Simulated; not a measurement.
# La4Zr2Se6, revPBE: a self-consistent calculation at fixed positions

Program: an electronic-structure code (development build), plane waves with its own PAW datasets. The cell is a known structure type with other elements put in, then strained and with its atoms displaced. It was generated, and needn't be a real material.

## Input

Lengths are in Å, energies in eV and positions fractional. Keys for the starting density, mixing and convergence are left out.

```yaml
crystal:
  lattice:
    - [7.18552, 0.058549, -0.020467]
    - [3.541989, -6.230271, -0.004171]
    - [2.44821, 0.026719, -7.094495]
  atoms:
    - { symbol: La, position: [0.011256, 0.970944, 0.987721] }
    - { symbol: La, position: [0.17502, 0.690512, 0.507352] }
    - { symbol: La, position: [0.855154, 0.319644, 0.457455] }
    - { symbol: Zr, position: [0.67827, 0.658125, 0.988088] }
    - { symbol: Zr, position: [0.332357, 0.346752, 0.994356] }
    - { symbol: La, position: [0.530505, 0.942927, 0.529326] }
    - { symbol: Se, position: [0.917635, 0.640636, 0.25281] }
    - { symbol: Se, position: [0.455174, 0.614164, 0.766746] }
    - { symbol: Se, position: [0.097667, 0.332873, 0.761839] }
    - { symbol: Se, position: [0.570329, 0.346059, 0.199937] }
    - { symbol: Se, position: [0.280191, 0.031661, 0.210504] }
    - { symbol: Se, position: [0.705336, 0.027661, 0.765637] }
kpoints:
  mp_grid: { grid: [3, 3, 3], shift: [0.0, 0.5, 0.5] }
magnetization:
  spin_polarized: false
scf:
  occupations: { method: fermi_dirac }
  lower_state_search: "off"
hamiltonian:
  pseudopotentials: { kind: paw }
  xc: revpbe
basis:
  ecutwfc: 420
```

## Result

- Free energy: -66263.7251 eV per cell, -5521.9771 eV per atom (its zero depends on the PAW datasets)
- Energy extrapolated to zero smearing: -66263.5742 eV per cell
- Valence electrons: 164
- k-points at the start of the run: 14
- Spin: not polarised

Electrons near each atom are the smooth valence density's integral over a sphere (radii in Å: La 1.40, Zr 1.40, Se 1.40). The spheres may overlap, only waves up to 11 Å⁻¹ are summed, and the values aren't ionic charges.

| Atom | Electrons |
|---|---|
| La 1 | 8.26 |
| La 2 | 8.22 |
| La 3 | 8.31 |
| Zr 4 | 9.84 |
| Zr 5 | 10.02 |
| La 6 | 8.30 |
| Se 7 | 15.22 |
| Se 8 | 15.26 |
| Se 9 | 15.10 |
| Se 10 | 15.15 |
| Se 11 | 15.17 |
| Se 12 | 15.22 |

Long-wave Fourier components of the smooth valence density, as its integral over the cell times exp(-iG·r), in electrons:

| h k l | d, Å | Re | Im |
|---|---|---|---|
| 0 0 1 | 7.088 | 15.3 | 2.53 |
| 0 1 0 | 6.259 | -8.61 | -4.25 |
| 1 0 0 | 6.002 | -9.39 | 1.15 |
| 1 1 0 | 5.929 | -7.93 | 0.00 |
| 1 0 1 | 5.428 | -8.12 | -7.87 |
| 1 1 1 | 5.367 | -3.80 | 5.87 |
| 0 1 -1 | 4.696 | -2.68 | -7.22 |
| 0 1 1 | 4.687 | -3.48 | -4.54 |
| 1 0 -1 | 4.036 | -6.03 | 3.14 |
| 1 1 -1 | 4.016 | 4.42 | -1.03 |
| 1 -1 0 | 3.578 | 6.82 | -1.03 |
| 2 1 1 | 3.548 | -0.96 | 2.06 |
| 0 0 2 | 3.544 | -34.5 | -3.14 |
| 1 0 2 | 3.537 | -1.86 | 8.34 |

This state isn't known to be the ground state.
